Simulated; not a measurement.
# Sb2Na6, r2SCAN: a self-consistent calculation at fixed positions

Program: an electronic-structure code (development build), plane waves with its own PAW datasets. The cell is a known structure type with other elements put in, at an estimated volume, with no exact symmetry. It was generated, and needn't be a real material. It carries a charge of -1 e.

## Input

Lengths are in Å, energies in eV and positions fractional. Keys for the starting density, mixing and convergence are left out.

```yaml
crystal:
  lattice:
    - [5.27127639, -0.0795547, 0.02562749]
    - [-2.70453413, 4.70594348, 0.02478701]
    - [0.04544504, 0.07699306, 9.40395571]
  atoms:
    - { symbol: Sb, position: [0.349247, 0.703856, 0.24292], spin: 0.125 }
    - { symbol: Sb, position: [0.665962, 0.324125, 0.758293], spin: 0.125 }
    - { symbol: Na, position: [0.996205, 0.007865, 0.238689], spin: 0.125 }
    - { symbol: Na, position: [0.963837, 0.986418, 0.755244], spin: 0.125 }
    - { symbol: Na, position: [0.329806, 0.665511, 0.578471], spin: 0.125 }
    - { symbol: Na, position: [0.679111, 0.406886, 0.063789], spin: 0.125 }
    - { symbol: Na, position: [0.330036, 0.649591, 0.882383], spin: 0.125 }
    - { symbol: Na, position: [0.676187, 0.33773, 0.414584], spin: 0.125 }
kpoints:
  mp_grid: { grid: [4, 4, 2], shift: [0.0, 0.5, 0.0] }
magnetization:
  spin_polarized: true
scf:
  occupations: { method: fermi_dirac, width: 0.0515 }
hamiltonian:
  pseudopotentials: { kind: paw }
  xc: r2scan
basis:
  ecutwfc: 500
total_charge: -1.0
```

## Result

- Free energy: -21928.8277 eV per cell, -2741.1035 eV per atom (its zero depends on the PAW datasets)
- Energy extrapolated to zero smearing: -21928.8124 eV per cell
- Valence electrons: 85
- k-points at the start of the run: 16
- Spin: collinear
- Total spin moment of the cell: about 0.4 μB

Electrons near each atom are the smooth valence density's integral over a sphere (radii in Å: Sb 1.40, Na 1.40). The spheres may overlap, only waves up to 11 Å⁻¹ are summed, and the values aren't ionic charges. The spin moments are the program's own, from other spheres that don't overlap.

| Atom | Electrons | Spin moment, μB |
|---|---|---|
| Sb 1 | 13.19 | 0.01 |
| Sb 2 | 13.23 | 0.01 |
| Na 3 | 8.33 | 0.01 |
| Na 4 | 8.33 | 0.01 |
| Na 5 | 8.27 | 0.01 |
| Na 6 | 8.30 | 0.01 |
| Na 7 | 8.29 | 0.01 |
| Na 8 | 8.25 | 0.01 |

Long-wave Fourier components of the smooth valence density, as the integral over the cell of the density times exp(-iG·r), in electrons:

| h k l | d, Å | Re | Im |
|---|---|---|---|
| 0 0 1 | 9.403 | 1.56 | 2.09 |
| 0 0 2 | 4.701 | -25.1 | 2.08 |
| 0 1 0 | 4.664 | -12.2 | 3.07 |
| 1 -1 0 | 4.648 | -10.8 | 0.52 |
| 1 0 0 | 4.530 | -11.7 | 2.86 |
| 0 1 1 | 4.206 | 6.14 | -1.79 |
| 1 -1 1 | 4.168 | 7.79 | -2.83 |
| 1 -1 -1 | 4.166 | -0.74 | -1.20 |
| 0 1 -1 | 4.151 | -9.94 | 2.57 |
| 1 0 1 | 4.108 | -6.30 | 1.13 |
| 1 0 -1 | 4.055 | 7.26 | 1.97 |
| 0 1 2 | 3.339 | -11.1 | -3.45 |
| 1 -1 2 | 3.306 | -6.65 | -7.74 |
| 1 -1 -2 | 3.304 | -7.61 | -1.70 |

This state isn't known to be the ground state.
